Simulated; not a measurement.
# Br6Ir2, PBE: a self-consistent calculation at fixed positions

Program: an electronic-structure code (development build), plane waves with its own PAW datasets. The cell is strained, with displaced atoms. It was generated, and needn't be a real material.

## Input

Lengths are in Å, energies in eV and positions fractional. Keys for the starting density, mixing and convergence are left out.

```yaml
crystal:
  lattice:
    - [6.492171, -0.052788, 0.356938]
    - [3.292086, -5.733123, 0.043106]
    - [1.754452, -0.165101, -6.018828]
  atoms:
    - { symbol: Br, position: [0.412819, 0.666225, 0.226385] }
    - { symbol: Br, position: [0.923198, 0.641606, 0.773025] }
    - { symbol: Br, position: [0.609031, 0.337425, 0.735632] }
    - { symbol: Br, position: [0.062823, 0.343173, 0.26271] }
    - { symbol: Ir, position: [0.168748, 0.660799, 0.024368] }
    - { symbol: Ir, position: [0.852452, 0.321262, 0.991872] }
    - { symbol: Br, position: [0.220429, 0.005511, 0.788303] }
    - { symbol: Br, position: [0.783016, 0.993165, 0.207823] }
kpoints:
  mp_grid: { grid: [3, 3, 3], shift: [0.5, 0.5, 0.5] }
magnetization:
  spin_polarized: false
scf:
  occupations: { method: fermi_dirac }
  lower_state_search: "off"
hamiltonian:
  pseudopotentials: { kind: paw }
  xc: pbe
basis:
  ecutwfc: 420
```

## Result

- Free energy: -40570.7040 eV per cell, -5071.3380 eV per atom (its zero depends on the PAW datasets)
- Energy extrapolated to zero smearing: -40570.6967 eV per cell
- Valence electrons: 76
- k-points at the start of the run: 14
- Spin: not polarised

Electrons near each atom are the smooth valence density's integral over a sphere (radii in Å: Br 1.40, Ir 1.40). The spheres may overlap, only waves up to 11 Å⁻¹ are summed, and the values aren't ionic charges.

| Atom | Electrons |
|---|---|
| Br 1 | 6.25 |
| Br 2 | 6.11 |
| Br 3 | 6.06 |
| Br 4 | 6.08 |
| Ir 5 | 15.89 |
| Ir 6 | 15.90 |
| Br 7 | 6.07 |
| Br 8 | 6.07 |

Long-wave Fourier components of the smooth valence density, as the integral over the cell of the density times exp(-iG·r), in electrons:

| h k l | d, Å | Re | Im |
|---|---|---|---|
| 0 0 1 | 6.101 | 32.7 | -1.42 |
| 0 1 0 | 5.701 | -15.0 | -0.98 |
| 1 1 0 | 5.544 | 15.5 | -1.79 |
| 1 0 0 | 5.528 | 18.5 | -0.02 |
| 1 1 1 | 4.649 | 15.7 | -0.91 |
| 1 0 1 | 4.505 | 11.8 | -1.44 |
| 0 1 1 | 4.272 | -7.14 | 1.26 |
| 0 1 -1 | 4.067 | -12.9 | 0.49 |
| 1 0 -1 | 3.783 | 15.7 | -0.31 |
| 1 1 -1 | 3.713 | 8.38 | 0.53 |
| 1 2 0 | 3.264 | -20.5 | -0.77 |
| 1 -1 0 | 3.254 | -21.4 | 2.61 |
| 2 1 0 | 3.166 | 2.79 | -1.43 |
| 2 1 1 | 3.113 | 19.1 | -2.58 |

This state isn't known to be the ground state.
